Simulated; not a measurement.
# Ba2Te2, r2SCAN: a self-consistent calculation at fixed positions

Program: an electronic-structure code (development build), plane waves with its own PAW datasets. The cell is strained, with displaced atoms. It was generated, and needn't be a real material.

## Input

Lengths are in Å, energies in eV and positions fractional. Keys for the starting density, mixing and convergence are left out.

```yaml
crystal:
  lattice:
    - [-3.547191, 7.010139, 3.480736]
    - [3.586597, -0.009246, 3.538634]
    - [3.53931, 3.482109, 0.038041]
  atoms:
    - { symbol: Ba, position: [0.987044, 0.006005, 0.982366] }
    - { symbol: Ba, position: [0.513364, 0.439547, 0.008453] }
    - { symbol: Te, position: [0.234734, 0.692627, 0.505873] }
    - { symbol: Te, position: [0.730978, 0.203483, 0.588667] }
kpoints:
  mp_grid: { grid: [3, 4, 5], shift: [0.5, 0.0, 0.0] }
magnetization:
  spin_polarized: false
scf:
  occupations: { method: fermi_dirac }
  lower_state_search: "off"
hamiltonian:
  pseudopotentials: { kind: paw }
  xc: r2scan
basis:
  ecutwfc: 500
```

## Result

- Free energy: -25926.5307 eV per cell, -6481.6327 eV per atom (its zero depends on the PAW datasets)
- Energy extrapolated to zero smearing: -25926.5307 eV per cell
- Valence electrons: 52
- k-points at the start of the run: 31
- Spin: not polarised

Electrons near each atom are the smooth valence density's integral over a sphere (radii in Å: Ba 1.40, Te 1.40). The spheres may overlap, only waves up to 11 Å⁻¹ are summed, and the values aren't ionic charges.

| Atom | Electrons |
|---|---|
| Ba 1 | 7.34 |
| Ba 2 | 7.35 |
| Te 3 | 14.20 |
| Te 4 | 14.28 |

Long-wave Fourier components of the smooth valence density, as its integral over the cell times exp(-iG·r), in electrons:

| h k l | d, Å | Re | Im |
|---|---|---|---|
| 1 0 0 | 8.101 | -0.34 | 1.27 |
| 0 1 1 | 4.287 | 7.40 | -1.15 |
| 0 1 0 | 4.253 | -0.40 | -2.53 |
| 1 0 1 | 4.204 | -5.91 | 2.89 |
| 1 -1 0 | 4.094 | -13.2 | 3.42 |
| 1 1 1 | 4.080 | -12.3 | -1.03 |
| 2 0 0 | 4.050 | -12.8 | -5.09 |
| 0 0 1 | 4.022 | -11.4 | 6.97 |
| 1 -1 -1 | 3.553 | 29.1 | -0.07 |
| 1 1 0 | 3.505 | 28.0 | 10.5 |
| 2 0 1 | 3.496 | 29.2 | -1.51 |
| 2 -1 0 | 3.253 | 1.65 | 2.71 |
| 2 1 1 | 3.224 | -5.27 | -1.03 |
| 1 0 -1 | 3.202 | 4.93 | 2.09 |

This state isn't known to be the ground state.
